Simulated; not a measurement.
# ZnN3O6RuK4H4F8, a composed functional: a self-consistent calculation at fixed positions

Program: an electronic-structure code (development build), plane waves with its own PAW datasets. The cell is a stack of two films. It was generated, and needn't be a real material.

## Input

Lengths are in Å, energies in eV and positions fractional. Keys for the starting density, mixing and convergence are left out.

```yaml
crystal:
  lattice:
    - [4.954971, 0.005598, -0.003995]
    - [-0.395615, 4.8873, -0.006312]
    - [-0.010924, -0.01827, 13.473533]
  atoms:
    - { symbol: Zn, position: [0.404037, 0.303406, 0.095623] }
    - { symbol: "N", position: [0.388049, 0.755573, 0.115593] }
    - { symbol: "N", position: [0.960223, 0.369212, 0.10146] }
    - { symbol: "N", position: [0.343585, 0.31722, 0.241173] }
    - { symbol: O, position: [0.584228, 0.887415, 0.111417] }
    - { symbol: O, position: [0.832629, 0.357797, 0.040262] }
    - { symbol: O, position: [0.359234, 0.126248, 0.280193] }
    - { symbol: O, position: [0.186474, 0.872223, 0.113083] }
    - { symbol: O, position: [0.839563, 0.359345, 0.165459] }
    - { symbol: O, position: [0.352852, 0.514978, 0.276055] }
    - { symbol: Ru, position: [0.873859, 0.835313, 0.268783] }
    - { symbol: K, position: [0.307736, 0.778427, 0.446142] }
    - { symbol: K, position: [0.814591, 0.280583, 0.763333] }
    - { symbol: K, position: [0.813048, 0.282327, 0.447079] }
    - { symbol: K, position: [0.310794, 0.77678, 0.763703] }
    - { symbol: H, position: [0.311195, 0.280554, 0.606927] }
    - { symbol: H, position: [0.812557, 0.778937, 0.922134] }
    - { symbol: H, position: [0.810661, 0.779964, 0.605309] }
    - { symbol: H, position: [0.31529, 0.284396, 0.922363] }
    - { symbol: F, position: [0.813503, 0.78152, 0.375889] }
    - { symbol: F, position: [0.31126, 0.281281, 0.695613] }
    - { symbol: F, position: [0.951508, 0.641241, 0.605394] }
    - { symbol: F, position: [0.457335, 0.139184, 0.923099] }
    - { symbol: F, position: [0.312151, 0.277612, 0.51674] }
    - { symbol: F, position: [0.812264, 0.781564, 0.833245] }
    - { symbol: F, position: [0.669099, 0.917157, 0.605541] }
    - { symbol: F, position: [0.167546, 0.417807, 0.923341] }
kpoints:
  mp_grid: { grid: [4, 4, 2], shift: [0.0, 0.0, 0.0] }
magnetization:
  spin_polarized: false
scf:
  occupations: { method: gaussian, width: 0.081 }
  lower_state_search: "off"
hamiltonian:
  pseudopotentials: { kind: paw }
  xc: { exchange: r2scan, correlation: pbesol }
basis:
  ecutwfc: 500
```

## Result

- Free energy: -26523.5545 eV per cell, -982.3539 eV per atom (its zero depends on the PAW datasets)
- Energy extrapolated to zero smearing: -26523.5393 eV per cell
- Valence electrons: 175
- k-points at the start of the run: 20
- Spin: not polarised

Electrons near each atom are the smooth valence density's integral over a sphere (radii in Å: Zn 1.40, N 1.02, O 0.95, Ru 1.40, K 1.40, H 0.66, F 0.96). The spheres may overlap, only waves up to 11 Å⁻¹ are summed, and the values aren't ionic charges.

| Atom | Electrons |
|---|---|
| Zn 1 | 11.40 |
| N 2 | 6.88 |
| N 3 | 8.07 |
| N 4 | 7.72 |
| O 5 | 6.33 |
| O 6 | 6.68 |
| O 7 | 6.47 |
| O 8 | 6.17 |
| O 9 | 6.64 |
| O 10 | 6.50 |
| Ru 11 | 16.66 |
| K 12 | 7.89 |
| K 13 | 7.86 |
| K 14 | 7.86 |
| K 15 | 7.85 |
| H 16 | 0.74 |
| H 17 | 0.51 |
| H 18 | 1.43 |
| H 19 | 1.34 |
| F 20 | 7.33 |
| F 21 | 6.79 |
| F 22 | 6.90 |
| F 23 | 6.87 |
| F 24 | 6.79 |
| F 25 | 6.72 |
| F 26 | 6.90 |
| F 27 | 6.89 |

Long-wave Fourier components of the smooth valence density, as its integral over the cell times exp(-iG·r), in electrons:

| h k l | d, Å | Re | Im |
|---|---|---|---|
| 0 0 1 | 13.473 | 7.44 | -22.1 |
| 0 0 2 | 6.737 | -12.0 | -14.4 |
| 1 0 0 | 4.939 | -4.00 | -3.41 |
| 0 1 0 | 4.888 | -1.91 | -5.69 |
| 1 0 -1 | 4.640 | -7.00 | -7.35 |
| 1 0 1 | 4.635 | -5.90 | -5.22 |
| 0 1 -1 | 4.599 | -9.84 | -13.2 |
| 0 1 1 | 4.591 | -1.85 | -17.3 |
| 0 0 3 | 4.491 | -9.33 | -7.46 |
| 1 0 -2 | 3.987 | 0.33 | -10.9 |
| 1 0 2 | 3.980 | -9.01 | 2.46 |
| 0 1 -2 | 3.961 | 3.61 | -18.8 |
| 0 1 2 | 3.951 | -15.5 | -10.1 |
| 1 -1 0 | 3.621 | 3.93 | -5.44 |

This state isn't known to be the ground state.
